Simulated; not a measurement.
# Li6O5Pb, r2SCAN: a self-consistent calculation at fixed positions

Program: an electronic-structure code (development build), plane waves with its own PAW datasets. The cell is a known structure type with other elements put in, then strained and with its atoms displaced. It was generated, and needn't be a real material.

## Input

Lengths are in Å, energies in eV and positions fractional. Keys for the starting density, mixing and convergence are left out.

```yaml
crystal:
  lattice:
    - [0.021152, -0.03198, 4.983714]
    - [3.456828, -3.524782, 2.528781]
    - [3.45095, 3.540056, -2.499382]
  atoms:
    - { symbol: Li, position: [0.208458, 0.004874, 0.61096] }
    - { symbol: Li, position: [0.270395, 0.438731, 3.2e-05] }
    - { symbol: Li, position: [0.67173, 0.046013, 0.387321] }
    - { symbol: Li, position: [0.684356, 0.554917, 0.988419] }
    - { symbol: O, position: [0.952309, 0.267238, 0.272404] }
    - { symbol: O, position: [0.268574, 0.704878, 0.325493] }
    - { symbol: O, position: [0.028266, 0.728691, 0.719449] }
    - { symbol: O, position: [0.708439, 0.25334, 0.717033] }
    - { symbol: O, position: [0.481339, 0.999519, 0.041788] }
    - { symbol: Li, position: [0.753716, 0.50895, 0.498376] }
    - { symbol: Li, position: [0.3055, 0.469609, 0.531778] }
    - { symbol: Pb, position: [0.059528, 0.028656, 0.023198] }
kpoints:
  mp_grid: { grid: [5, 4, 4], shift: [0.0, 0.0, 0.0] }
magnetization:
  spin_polarized: false
scf:
  occupations: { method: gaussian, width: 0.0188 }
  lower_state_search: "off"
hamiltonian:
  pseudopotentials: { kind: paw }
  xc: r2scan
basis:
  ecutwfc: 500
```

## Result

- Free energy: -15998.8358 eV per cell, -1333.2363 eV per atom (its zero depends on the PAW datasets)
- Energy extrapolated to zero smearing: -15998.8358 eV per cell
- Valence electrons: 62
- k-points at the start of the run: 42
- Spin: not polarised

Electrons near each atom are the smooth valence density's integral over a sphere (radii in Å: Li 1.40, O 0.95, Pb 1.40). The spheres may overlap, only waves up to 11 Å⁻¹ are summed, and the values aren't ionic charges.

| Atom | Electrons |
|---|---|
| Li 1 | 3.06 |
| Li 2 | 3.08 |
| Li 3 | 3.85 |
| Li 4 | 3.16 |
| O 5 | 5.91 |
| O 6 | 5.69 |
| O 7 | 5.70 |
| O 8 | 5.84 |
| O 9 | 5.76 |
| Li 10 | 3.60 |
| Li 11 | 4.40 |
| Pb 12 | 13.13 |

Long-wave Fourier components of the smooth valence density, as its integral over the cell times exp(-iG·r), in electrons:

| h k l | d, Å | Re | Im |
|---|---|---|---|
| 0 0 1 | 4.939 | 6.65 | -1.98 |
| 0 1 0 | 4.917 | 8.48 | -3.07 |
| 1 1 -1 | 4.091 | 7.93 | -6.99 |
| 1 1 0 | 4.058 | 14.4 | -3.32 |
| 1 0 0 | 4.042 | 9.48 | -3.84 |
| 1 0 -1 | 4.025 | 7.42 | -3.11 |
| 0 1 -1 | 3.516 | 12.5 | -0.30 |
| 0 1 1 | 3.454 | 10.1 | -4.20 |
| 1 2 -1 | 2.668 | -5.59 | -8.53 |
| 1 1 -2 | 2.665 | -4.50 | -6.77 |
| 1 0 1 | 2.647 | -2.91 | -1.73 |
| 1 2 0 | 2.645 | -6.36 | -5.71 |
| 1 1 1 | 2.638 | -9.14 | -4.04 |
| 1 0 -2 | 2.633 | -5.02 | -3.37 |

This state isn't known to be the ground state.
